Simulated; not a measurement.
# ErSi6, PBE: a self-consistent calculation at fixed positions

Program: an electronic-structure code (development build), plane waves with its own PAW datasets. The cell is a known structure type with other elements put in, then strained and with its atoms displaced. It was generated, and needn't be a real material.

## Input

Lengths are in Å, energies in eV and positions fractional. Keys for the starting density, mixing and convergence are left out.

```yaml
crystal:
  lattice:
    - [5.012684, 0.043501, -0.041901]
    - [0.043501, 5.005397, -0.057152]
    - [-0.041901, -0.057152, 5.101749]
  atoms:
    - { symbol: Er, position: [0.989797, 0.007294, 0.011827] }
    - { symbol: Si, position: [0.492844, 0.511607, 0.196879] }
    - { symbol: Si, position: [0.510439, 0.503777, 0.777] }
    - { symbol: Si, position: [0.229273, 0.502073, 0.50725] }
    - { symbol: Si, position: [0.801786, 0.501153, 0.506853] }
    - { symbol: Si, position: [0.506526, 0.186032, 0.472283] }
    - { symbol: Si, position: [0.503696, 0.774686, 0.503847] }
kpoints:
  mp_grid: { grid: [4, 4, 4], shift: [0.0, 0.5, 0.0] }
magnetization:
  spin_polarized: false
scf:
  occupations: { method: fermi_dirac }
  lower_state_search: "off"
hamiltonian:
  pseudopotentials: { kind: paw }
  xc: pbe
basis:
  ecutwfc: 420
```

## Result

- Free energy: -15887.2863 eV per cell, -2269.6123 eV per atom (its zero depends on the PAW datasets)
- Energy extrapolated to zero smearing: -15886.9596 eV per cell
- Valence electrons: 46
- k-points at the start of the run: 32
- Spin: not polarised

Electrons near each atom are the smooth valence density's integral over a sphere (radii in Å: Er 1.40, Si 1.40). The spheres may overlap, only waves up to 11 Å⁻¹ are summed, and the values aren't ionic charges.

| Atom | Electrons |
|---|---|
| Er 1 | 19.86 |
| Si 2 | 4.60 |
| Si 3 | 4.95 |
| Si 4 | 5.01 |
| Si 5 | 4.68 |
| Si 6 | 4.51 |
| Si 7 | 5.21 |

Long-wave Fourier components of the smooth valence density, as its integral over the cell times exp(-iG·r), in electrons:

| h k l | d, Å | Re | Im |
|---|---|---|---|
| 0 0 1 | 5.100 | 9.22 | -1.41 |
| 1 0 0 | 5.012 | 9.09 | 1.27 |
| 0 1 0 | 5.004 | 9.43 | -0.32 |
| 0 1 -1 | 3.613 | 18.1 | 0.67 |
| 1 0 -1 | 3.604 | 18.0 | 2.00 |
| 1 1 0 | 3.572 | 17.8 | 0.07 |
| 1 0 1 | 3.546 | 17.7 | 0.01 |
| 0 1 1 | 3.533 | 17.3 | -2.44 |
| 1 -1 0 | 3.511 | 17.5 | 2.15 |
| 1 1 -1 | 2.964 | 15.5 | 1.27 |
| 1 -1 1 | 2.898 | 15.4 | 0.47 |
| 1 1 1 | 2.888 | 15.7 | -0.68 |
| 1 -1 -1 | 2.886 | 15.2 | 2.33 |
| 0 0 2 | 2.550 | 14.5 | -2.08 |

This state isn't known to be the ground state.
